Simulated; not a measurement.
# NiSi3P4PbGeS4Li2, PBE: a self-consistent calculation at fixed positions

Program: an electronic-structure code (development build), plane waves with its own PAW datasets. The cell is a stack of two films. It was generated, and needn't be a real material.

## Input

Lengths are in Å, energies in eV and positions fractional. Keys for the starting density, mixing and convergence are left out.

```yaml
crystal:
  lattice:
    - [5.696942, -0.019467, -0.019623]
    - [-2.605506, 5.748447, 0.026831]
    - [-0.03439, 0.031187, 9.873831]
  atoms:
    - { symbol: Ni, position: [0.600196, 0.149551, 0.354359] }
    - { symbol: Si, position: [0.000779, 0.93428, 0.141024] }
    - { symbol: P, position: [0.872832, 0.219455, 0.201354] }
    - { symbol: P, position: [0.181058, 0.847504, 0.300885] }
    - { symbol: P, position: [0.46724, 0.415474, 0.417977] }
    - { symbol: P, position: [0.559902, 0.638795, 0.083186] }
    - { symbol: Si, position: [0.675846, 0.33612, 0.047545] }
    - { symbol: Si, position: [0.258563, 0.501123, 0.246877] }
    - { symbol: Pb, position: [0.492158, 0.396758, 0.661707] }
    - { symbol: Ge, position: [0.774342, 0.104089, 0.926268] }
    - { symbol: S, position: [0.77916, 0.758336, 0.903502] }
    - { symbol: S, position: [0.437945, 0.112754, 0.930491] }
    - { symbol: S, position: [0.429113, 0.865235, 0.588014] }
    - { symbol: S, position: [0.948674, 0.31212, 0.708358] }
    - { symbol: Li, position: [0.847897, 0.065124, 0.518307] }
    - { symbol: Li, position: [0.158057, 0.747001, 0.772785] }
kpoints:
  mp_grid: { grid: [4, 3, 2], shift: [0.5, 0.5, 0.5] }
magnetization:
  spin_polarized: true
scf:
  occupations: { method: fermi_dirac }
hamiltonian:
  pseudopotentials: { kind: paw }
  xc: pbe
basis:
  ecutwfc: 420
```

## Result

- Free energy: -30984.7333 eV per cell, -1936.5458 eV per atom (its zero depends on the PAW datasets)
- Energy extrapolated to zero smearing: -30984.5960 eV per cell
- Valence electrons: 108
- k-points at the start of the run: 12
- Spin: collinear, with every site's spin moment under 0.01 μB

Electrons near each atom are the smooth valence density's integral over a sphere (radii in Å: Ni 1.38, Si 1.40, P 1.39, Pb 1.40, Ge 1.40, S 1.32, Li 1.40). The spheres may overlap, only waves up to 11 Å⁻¹ are summed, and the values aren't ionic charges.

| Atom | Electrons |
|---|---|
| Ni 1 | 17.85 |
| Si 2 | 3.55 |
| P 3 | 5.15 |
| P 4 | 4.57 |
| P 5 | 4.67 |
| P 6 | 4.91 |
| Si 7 | 4.42 |
| Si 8 | 3.60 |
| Pb 9 | 11.99 |
| Ge 10 | 13.84 |
| S 11 | 5.55 |
| S 12 | 6.00 |
| S 13 | 5.18 |
| S 14 | 5.27 |
| Li 15 | 2.85 |
| Li 16 | 2.71 |

Long-wave Fourier components of the smooth valence density, as its integral over the cell times exp(-iG·r), in electrons:

| h k l | d, Å | Re | Im |
|---|---|---|---|
| 0 0 1 | 9.873 | 0.93 | -0.37 |
| 0 1 0 | 5.739 | 13.4 | -26.4 |
| 1 0 0 | 5.181 | -24.3 | 22.7 |
| 1 -1 0 | 5.023 | -15.0 | 0.96 |
| 0 1 1 | 4.976 | 3.90 | -2.05 |
| 0 1 -1 | 4.949 | 9.24 | 13.5 |
| 0 0 2 | 4.937 | -2.24 | 13.0 |
| 1 0 -1 | 4.595 | 13.6 | 8.58 |
| 1 0 1 | 4.581 | 14.4 | 13.6 |
| 1 -1 -1 | 4.493 | 8.29 | -2.40 |
| 1 -1 1 | 4.460 | 0.95 | 18.6 |
| 0 1 2 | 3.754 | 19.5 | 23.0 |
| 0 1 -2 | 3.731 | -1.48 | -19.1 |
| 1 0 -2 | 3.581 | 11.7 | 13.9 |

This state isn't known to be the ground state.
